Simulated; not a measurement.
# Rh2Bi4, r2SCAN: a self-consistent calculation at fixed positions

Program: an electronic-structure code (development build), plane waves with its own PAW datasets. The cell is a known structure type with other elements put in, then strained and with its atoms displaced. It was generated, and needn't be a real material.

## Input

Lengths are in Å, energies in eV and positions fractional. Keys for the starting density, mixing and convergence are left out.

```yaml
crystal:
  lattice:
    - [6.125031, -0.029959, -0.002501]
    - [-0.033579, 6.843131, 0.010513]
    - [-0.001371, 0.005142, 3.358456]
  atoms:
    - { symbol: Rh, position: [0.965048, 0.01597, 0.92631] }
    - { symbol: Rh, position: [0.520802, 0.484501, 0.467945] }
    - { symbol: Bi, position: [0.245837, 0.35019, 0.056047] }
    - { symbol: Bi, position: [0.814586, 0.675239, 0.980475] }
    - { symbol: Bi, position: [0.305374, 0.887113, 0.570235] }
    - { symbol: Bi, position: [0.673282, 0.145771, 0.446472] }
kpoints:
  mp_grid: { grid: [3, 3, 5], shift: [0.0, 0.5, 0.5] }
magnetization:
  spin_polarized: false
scf:
  occupations: { method: fermi_dirac, width: 0.0168 }
  lower_state_search: "off"
hamiltonian:
  pseudopotentials: { kind: paw }
  xc: r2scan
basis:
  ecutwfc: 500
```

## Result

- Free energy: -62473.6970 eV per cell, -10412.2828 eV per atom (its zero depends on the PAW datasets)
- Energy extrapolated to zero smearing: -62473.6950 eV per cell
- Valence electrons: 94
- k-points at the start of the run: 23
- Spin: not polarised

Electrons near each atom are the smooth valence density's integral over a sphere (radii in Å: Rh 1.40, Bi 1.40). The spheres may overlap, only waves up to 11 Å⁻¹ are summed, and the values aren't ionic charges.

| Atom | Electrons |
|---|---|
| Rh 1 | 16.55 |
| Rh 2 | 16.62 |
| Bi 3 | 13.04 |
| Bi 4 | 12.95 |
| Bi 5 | 12.93 |
| Bi 6 | 13.11 |

Long-wave Fourier components of the smooth valence density, as its integral over the cell times exp(-iG·r), in electrons:

| h k l | d, Å | Re | Im |
|---|---|---|---|
| 0 1 0 | 6.843 | 4.19 | -3.81 |
| 1 0 0 | 6.125 | -5.01 | 3.60 |
| 1 -1 0 | 4.586 | 22.0 | -4.03 |
| 1 1 0 | 4.542 | 16.0 | 6.43 |
| 0 2 0 | 3.421 | 14.4 | 1.51 |
| 0 0 1 | 3.358 | -0.29 | 1.80 |
| 2 0 0 | 3.062 | -3.80 | 5.85 |
| 0 1 1 | 3.019 | -4.91 | 11.5 |
| 0 1 -1 | 3.011 | 9.24 | -6.77 |
| 1 -2 0 | 2.999 | -29.1 | 4.57 |
| 1 2 0 | 2.975 | 25.8 | -6.64 |
| 1 0 -1 | 2.946 | 27.6 | -6.50 |
| 1 0 1 | 2.944 | 29.7 | 7.79 |
| 2 -1 0 | 2.805 | 11.9 | 5.47 |

This state isn't known to be the ground state.
